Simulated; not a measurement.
# OClNa3RbCaH3, a composed functional: a self-consistent calculation at fixed positions

Program: an electronic-structure code (development build), plane waves with its own PAW datasets. The cell is a stack of two films. It was generated, and needn't be a real material.

## Input

Lengths are in Å, energies in eV and positions fractional. Keys for the starting density, mixing and convergence are left out.

```yaml
crystal:
  lattice:
    - [4.508666, -0.003664, 0.021364]
    - [-0.003664, 4.496312, 0.001781]
    - [0.046159, 0.003849, 9.757491]
  atoms:
    - { symbol: O, position: [0.526226, 0.648049, 0.344598] }
    - { symbol: Cl, position: [0.010657, 0.153281, 0.129764] }
    - { symbol: Na, position: [0.524479, 0.150863, 0.348158] }
    - { symbol: Na, position: [0.521454, 0.67522, 0.113483] }
    - { symbol: Na, position: [0.021749, 0.67603, 0.339627] }
    - { symbol: Rb, position: [0.20524, 0.536518, 0.622158] }
    - { symbol: Ca, position: [0.713749, 0.032107, 0.856045] }
    - { symbol: H, position: [0.699949, 0.02203, 0.630649] }
    - { symbol: H, position: [0.213058, 0.027111, 0.858891] }
    - { symbol: H, position: [0.705923, 0.529826, 0.863113] }
kpoints:
  mp_grid: { grid: [4, 4, 2], shift: [0.0, 0.5, 0.5] }
magnetization:
  spin_polarized: false
scf:
  occupations: { method: fermi_dirac }
  lower_state_search: "off"
hamiltonian:
  pseudopotentials: { kind: paw }
  xc:
    exchange: { pbe: { weight: 1.0, kappa: 0.589, mu: 0.1948 } }
    correlation: { pbe: { weight: 1.0, beta: 0.0378 } }
basis:
  ecutwfc: 420
```

## Result

- Free energy: -11223.4132 eV per cell, -1122.3413 eV per atom (its zero depends on the PAW datasets)
- Energy extrapolated to zero smearing: -11223.4132 eV per cell
- Valence electrons: 62
- k-points at the start of the run: 16
- Spin: not polarised

Electrons near each atom are the smooth valence density's integral over a sphere (radii in Å: O 0.95, Cl 1.28, Na 1.40, Rb 1.40, Ca 1.40, H 0.66). The spheres may overlap, only waves up to 11 Å⁻¹ are summed, and the values aren't ionic charges.

| Atom | Electrons |
|---|---|
| O 1 | 5.57 |
| Cl 2 | 6.19 |
| Na 3 | 8.42 |
| Na 4 | 8.28 |
| Na 5 | 8.43 |
| Rb 6 | 7.45 |
| Ca 7 | 8.44 |
| H 8 | 0.61 |
| H 9 | 0.64 |
| H 10 | 0.64 |

Long-wave Fourier components of the smooth valence density, as its integral over the cell times exp(-iG·r), in electrons:

| h k l | d, Å | Re | Im |
|---|---|---|---|
| 0 0 1 | 9.757 | -1.46 | -14.4 |
| 0 0 2 | 4.879 | -9.38 | 8.48 |
| 1 0 0 | 4.508 | -8.17 | 3.95 |
| 0 1 0 | 4.496 | -0.58 | 7.43 |
| 1 0 1 | 4.108 | -1.50 | 12.4 |
| 0 1 1 | 4.085 | 14.0 | 2.37 |
| 0 1 -1 | 4.082 | 1.96 | -6.45 |
| 1 0 -1 | 4.078 | 0.30 | 2.16 |
| 1 0 2 | 3.327 | -9.33 | -6.20 |
| 0 1 2 | 3.308 | -0.38 | 7.61 |
| 0 1 -2 | 3.305 | -2.12 | -9.27 |
| 1 0 -2 | 3.296 | 9.84 | 2.87 |
| 0 0 3 | 3.252 | 8.24 | -4.52 |
| 1 -1 0 | 3.186 | -3.18 | 9.94 |

This state isn't known to be the ground state.
